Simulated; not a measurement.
# CdMgC2O6, B3LYP: a self-consistent calculation at fixed positions

Program: an electronic-structure code (development build), plane waves with its own PAW datasets. The cell matches entry 9000106 of the Crystallography Open Database, at 1.044 times its volume per atom.

## Input

Lengths are in Å, energies in eV and positions fractional. Keys for the starting density, mixing and convergence are left out.

```yaml
crystal:
  lattice:
    - [2.422891, 4.196566, 0.0]
    - [-2.422891, 4.196566, 0.0]
    - [0.0, -2.797711, 5.288739]
  atoms:
    - { symbol: Cd, position: [0.0, 0.0, 0.0] }
    - { symbol: Mg, position: [0.5, 0.5, 0.5] }
    - { symbol: C, position: [0.2435, 0.2435, 0.7305] }
    - { symbol: C, position: [0.7565, 0.7565, 0.2695] }
    - { symbol: O, position: [0.7618, 0.7662, 0.8367] }
    - { symbol: O, position: [0.3087, 0.7618, 0.8367] }
    - { symbol: O, position: [0.7662, 0.3087, 0.8367] }
    - { symbol: O, position: [0.2382, 0.2338, 0.1633] }
    - { symbol: O, position: [0.6913, 0.2382, 0.1633] }
    - { symbol: O, position: [0.2338, 0.6913, 0.1633] }
kpoints:
  mp_grid: { grid: [3, 3, 2], shift: [0, 0, 0] }
magnetization:
  spin_polarized: false
scf:
  occupations: { method: cold, width: 0.0713 }
hamiltonian:
  pseudopotentials: { kind: paw }
  xc: b3lyp
basis:
  ecutwfc: 420
```

## Result

The hybrid ran on the mesh above. Its free energy and density were then corrected to a 5×5×4 mesh, by adding the change that a BLYP run showed between the two meshes.

- Free energy: -14076.1825 eV per cell, -1407.6182 eV per atom (its zero depends on the PAW datasets)
- Valence electrons: 74
- k-points at the start of the run: 10
- Spin: not polarised

Electrons near each atom are the smooth valence density's integral over a sphere (radii in Å: Cd 1.40, Mg 1.40, C 1.06, O 0.95). The spheres may overlap, only waves up to 11 Å⁻¹ are summed, and the values aren't ionic charges.

| Atom | Electrons |
|---|---|
| Cd 1 | 22.33 |
| Mg 2 | 9.06 |
| C 3 | 2.71 |
| C 4 | 2.71 |
| O 5 | 5.68 |
| O 6 | 5.68 |
| O 7 | 5.68 |
| O 8 | 5.68 |
| O 9 | 5.68 |
| O 10 | 5.68 |

Long-wave Fourier components of the smooth valence density, as its integral over the cell times exp(-iG·r), in electrons:

| h k l | d, Å | Re | Im |
|---|---|---|---|
| 0 0 1 | 5.289 | 24.9 | 0.00 |
| 0 1 0 | 4.057 | 5.93 | 0.00 |
| 1 0 0 | 4.057 | 5.93 | 0.00 |
| 1 1 -1 | 4.057 | 5.92 | 0.00 |
| 1 0 -1 | 3.709 | 25.7 | 0.00 |
| 0 1 -1 | 3.709 | 25.7 | 0.00 |
| 1 1 0 | 3.709 | 25.7 | 0.00 |
| 0 1 1 | 2.883 | 14.6 | 0.00 |
| 1 0 1 | 2.883 | 14.7 | 0.00 |
| 1 1 -2 | 2.883 | 14.7 | 0.00 |
| 0 0 2 | 2.644 | 3.95 | 0.00 |
| 0 1 -2 | 2.531 | 13.7 | 0.00 |
| 1 0 -2 | 2.531 | 13.7 | 0.00 |
| 1 1 1 | 2.531 | 13.7 | 0.00 |

This state isn't known to be the ground state.
